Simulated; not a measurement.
# Dy2Cs2Se6Zn2, PBE: a self-consistent calculation at fixed positions

Program: an electronic-structure code (development build), plane waves with its own PAW datasets. The cell is strained, with displaced atoms. It was generated, and needn't be a real material.

## Input

Lengths are in Å, energies in eV and positions fractional. Keys for the starting density, mixing and convergence are left out.

```yaml
crystal:
  lattice:
    - [4.058251, 0.006571, 0.01644]
    - [2.016578, -7.646932, 0.024899]
    - [-0.043449, 0.023081, -10.673157]
  atoms:
    - { symbol: Dy, position: [0.000871, 0.982304, 0.992076] }
    - { symbol: Dy, position: [0.999748, 0.008289, 0.500964] }
    - { symbol: Cs, position: [0.755118, 0.514839, 0.760311] }
    - { symbol: Cs, position: [0.29904, 0.474643, 0.248749] }
    - { symbol: Se, position: [0.330754, 0.239632, 0.928001] }
    - { symbol: Se, position: [0.680664, 0.769856, 0.424403] }
    - { symbol: Se, position: [0.577856, 0.782149, 0.060055] }
    - { symbol: Se, position: [0.4217, 0.220287, 0.552395] }
    - { symbol: Se, position: [0.077832, 0.907626, 0.748706] }
    - { symbol: Se, position: [0.936577, 0.113252, 0.243473] }
    - { symbol: Zn, position: [0.477736, 0.085349, 0.74685] }
    - { symbol: Zn, position: [0.512145, 0.917687, 0.237054] }
kpoints:
  mp_grid: { grid: [5, 3, 2], shift: [0.0, 0.5, 0.0] }
magnetization:
  spin_polarized: false
scf:
  occupations: { method: fermi_dirac }
  lower_state_search: "off"
hamiltonian:
  pseudopotentials: { kind: paw }
  xc: pbe
basis:
  ecutwfc: 420
```

## Result

- Free energy: -72011.7289 eV per cell, -6000.9774 eV per atom (its zero depends on the PAW datasets)
- Energy extrapolated to zero smearing: -72010.9714 eV per cell
- Valence electrons: 178
- k-points at the start of the run: 16
- Spin: not polarised

Electrons near each atom are the smooth valence density's integral over a sphere (radii in Å: Dy 1.40, Cs 1.40, Se 1.40, Zn 1.40). The spheres may overlap, only waves up to 11 Å⁻¹ are summed, and the values aren't ionic charges.

| Atom | Electrons |
|---|---|
| Dy 1 | 18.06 |
| Dy 2 | 18.05 |
| Cs 3 | 6.72 |
| Cs 4 | 6.70 |
| Se 5 | 15.16 |
| Se 6 | 15.16 |
| Se 7 | 15.38 |
| Se 8 | 15.24 |
| Se 9 | 15.25 |
| Se 10 | 15.15 |
| Zn 11 | 11.65 |
| Zn 12 | 11.71 |

Long-wave Fourier components of the smooth valence density, as its integral over the cell times exp(-iG·r), in electrons:

| h k l | d, Å | Re | Im |
|---|---|---|---|
| 0 0 1 | 10.673 | 1.68 | 0.06 |
| 0 1 0 | 7.650 | 73.7 | -1.33 |
| 0 1 -1 | 6.231 | -14.7 | 2.41 |
| 0 1 1 | 6.205 | 14.2 | 5.18 |
| 0 0 2 | 5.336 | 10.8 | 2.95 |
| 0 1 -2 | 4.386 | 8.22 | 4.75 |
| 0 1 2 | 4.368 | 8.92 | -1.78 |
| 1 0 0 | 3.926 | -1.49 | -1.10 |
| 1 1 0 | 3.919 | -2.56 | -0.69 |
| 0 2 0 | 3.825 | 5.76 | 3.01 |
| 1 0 -1 | 3.692 | -19.0 | -10.3 |
| 1 1 -1 | 3.690 | 14.9 | -9.29 |
| 1 0 1 | 3.676 | 17.3 | -6.25 |
| 1 1 1 | 3.668 | -14.6 | -7.46 |

This state isn't known to be the ground state.
